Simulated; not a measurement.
# Co4Br8, r2SCAN: a self-consistent calculation at fixed positions

Program: an electronic-structure code (development build), plane waves with its own PAW datasets. The cell is strained, with displaced atoms. It was generated, and needn't be a real material.

## Input

Lengths are in Å, energies in eV and positions fractional. Keys for the starting density, mixing and convergence are left out.

```yaml
crystal:
  lattice:
    - [3.641454, 6.356217, -0.076725]
    - [-3.736437, 6.411055, 0.055073]
    - [-0.109593, -0.010395, 6.2301]
  atoms:
    - { symbol: Co, position: [0.972867, 0.002571, 0.021503] }
    - { symbol: Co, position: [0.004692, 0.480231, 0.001133] }
    - { symbol: Co, position: [0.491394, 0.013494, 0.999786] }
    - { symbol: Co, position: [0.506248, 0.488852, 0.00799] }
    - { symbol: Br, position: [0.152307, 0.143117, 0.244236] }
    - { symbol: Br, position: [0.172455, 0.65333, 0.277211] }
    - { symbol: Br, position: [0.668014, 0.18031, 0.236457] }
    - { symbol: Br, position: [0.652899, 0.681268, 0.247396] }
    - { symbol: Br, position: [0.349445, 0.312213, 0.737396] }
    - { symbol: Br, position: [0.328927, 0.828011, 0.734636] }
    - { symbol: Br, position: [0.853915, 0.304423, 0.755637] }
    - { symbol: Br, position: [0.852203, 0.837329, 0.782155] }
kpoints:
  mp_grid: { grid: [3, 3, 3], shift: [0.5, 0.0, 0.0] }
magnetization:
  spin_polarized: false
scf:
  occupations: { method: fermi_dirac }
  lower_state_search: "off"
hamiltonian:
  pseudopotentials: { kind: paw }
  xc: r2scan
basis:
  ecutwfc: 500
```

## Result

- Free energy: -42870.1155 eV per cell, -3572.5096 eV per atom (its zero depends on the PAW datasets)
- Energy extrapolated to zero smearing: -42869.7886 eV per cell
- Valence electrons: 124
- k-points at the start of the run: 14
- Spin: not polarised

Electrons near each atom are the smooth valence density's integral over a sphere (radii in Å: Co 1.39, Br 1.40). The spheres may overlap, only waves up to 11 Å⁻¹ are summed, and the values aren't ionic charges.

| Atom | Electrons |
|---|---|
| Co 1 | 16.40 |
| Co 2 | 16.02 |
| Co 3 | 16.09 |
| Co 4 | 16.10 |
| Br 5 | 6.10 |
| Br 6 | 6.01 |
| Br 7 | 6.15 |
| Br 8 | 6.05 |
| Br 9 | 6.06 |
| Br 10 | 6.00 |
| Br 11 | 6.07 |
| Br 12 | 6.10 |

Long-wave Fourier components of the smooth valence density, as the integral over the cell of the density times exp(-iG·r), in electrons:

| h k l | d, Å | Re | Im |
|---|---|---|---|
| 0 1 0 | 6.427 | 1.99 | -5.06 |
| 1 1 0 | 6.383 | 2.48 | 1.76 |
| 1 0 0 | 6.344 | 0.49 | 1.29 |
| 0 0 1 | 6.227 | 62.3 | -2.98 |
| 0 1 1 | 4.539 | 1.89 | -4.93 |
| 1 0 -1 | 4.518 | -0.58 | 5.02 |
| 1 1 -1 | 4.466 | -0.09 | 4.66 |
| 1 1 1 | 4.449 | -1.46 | -0.81 |
| 0 1 -1 | 4.409 | 0.25 | -4.67 |
| 1 0 1 | 4.374 | 1.14 | 3.69 |
| 1 2 0 | 3.710 | 0.04 | 2.79 |
| 1 -1 0 | 3.687 | -0.03 | 1.85 |
| 2 1 0 | 3.662 | -0.35 | 3.53 |
| 1 -1 -1 | 3.223 | 0.06 | 3.44 |

This state isn't known to be the ground state. Spin polarisation was switched off, and a magnetic state may lie much lower.
